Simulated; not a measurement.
# Ba2Si2Zn2, r2SCAN: a self-consistent calculation at fixed positions

Program: an electronic-structure code (development build), plane waves with its own PAW datasets. The cell is strained, with displaced atoms. It was generated, and needn't be a real material.

## Input

Lengths are in Å, energies in eV and positions fractional. Keys for the starting density, mixing and convergence are left out.

```yaml
crystal:
  lattice:
    - [2.196038, 3.853124, -0.023917]
    - [-2.231191, 3.87342, -0.043455]
    - [0.043124, -0.085854, 9.646286]
  atoms:
    - { symbol: Ba, position: [0.011494, 0.966319, 0.007614] }
    - { symbol: Ba, position: [0.011325, 0.982809, 0.507252] }
    - { symbol: Si, position: [0.386643, 0.338278, 0.243236] }
    - { symbol: Si, position: [0.781626, 0.654766, 0.738292] }
    - { symbol: Zn, position: [0.408292, 0.366847, 0.738997] }
    - { symbol: Zn, position: [0.688925, 0.6943, 0.277132] }
kpoints:
  mp_grid: { grid: [5, 5, 2], shift: [0.0, 0.5, 0.0] }
magnetization:
  spin_polarized: false
scf:
  occupations: { method: fermi_dirac }
  lower_state_search: "off"
hamiltonian:
  pseudopotentials: { kind: paw }
  xc: r2scan
basis:
  ecutwfc: 500
```

## Result

- Free energy: -19860.6317 eV per cell, -3310.1053 eV per atom (its zero depends on the PAW datasets)
- Energy extrapolated to zero smearing: -19860.6152 eV per cell
- Valence electrons: 52
- k-points at the start of the run: 26
- Spin: not polarised

Electrons near each atom are the smooth valence density's integral over a sphere (radii in Å: Ba 1.40, Si 1.40, Zn 1.40). The spheres may overlap, only waves up to 11 Å⁻¹ are summed, and the values aren't ionic charges.

| Atom | Electrons |
|---|---|
| Ba 1 | 7.36 |
| Ba 2 | 7.40 |
| Si 3 | 3.20 |
| Si 4 | 3.24 |
| Zn 5 | 11.31 |
| Zn 6 | 11.27 |

Long-wave Fourier components of the smooth valence density, as the integral over the cell of the density times exp(-iG·r), in electrons:

| h k l | d, Å | Re | Im |
|---|---|---|---|
| 0 0 1 | 9.645 | -2.89 | 0.11 |
| 0 0 2 | 4.822 | -12.6 | 0.25 |
| 1 1 0 | 3.863 | 2.23 | 5.12 |
| 0 1 0 | 3.856 | -1.96 | 3.40 |
| 1 0 0 | 3.826 | -2.70 | 3.58 |
| 1 1 -1 | 3.608 | 13.9 | -5.84 |
| 0 1 -1 | 3.601 | -11.6 | 2.40 |
| 1 1 1 | 3.564 | -11.6 | 7.89 |
| 0 1 1 | 3.560 | 13.4 | -3.84 |
| 1 0 -1 | 3.558 | -9.59 | 1.38 |
| 1 0 1 | 3.555 | 11.6 | -3.97 |
| 0 0 3 | 3.215 | 6.21 | -0.95 |
| 1 1 -2 | 3.041 | 9.57 | -0.30 |
| 0 1 -2 | 3.036 | 19.8 | 0.50 |

This state isn't known to be the ground state.
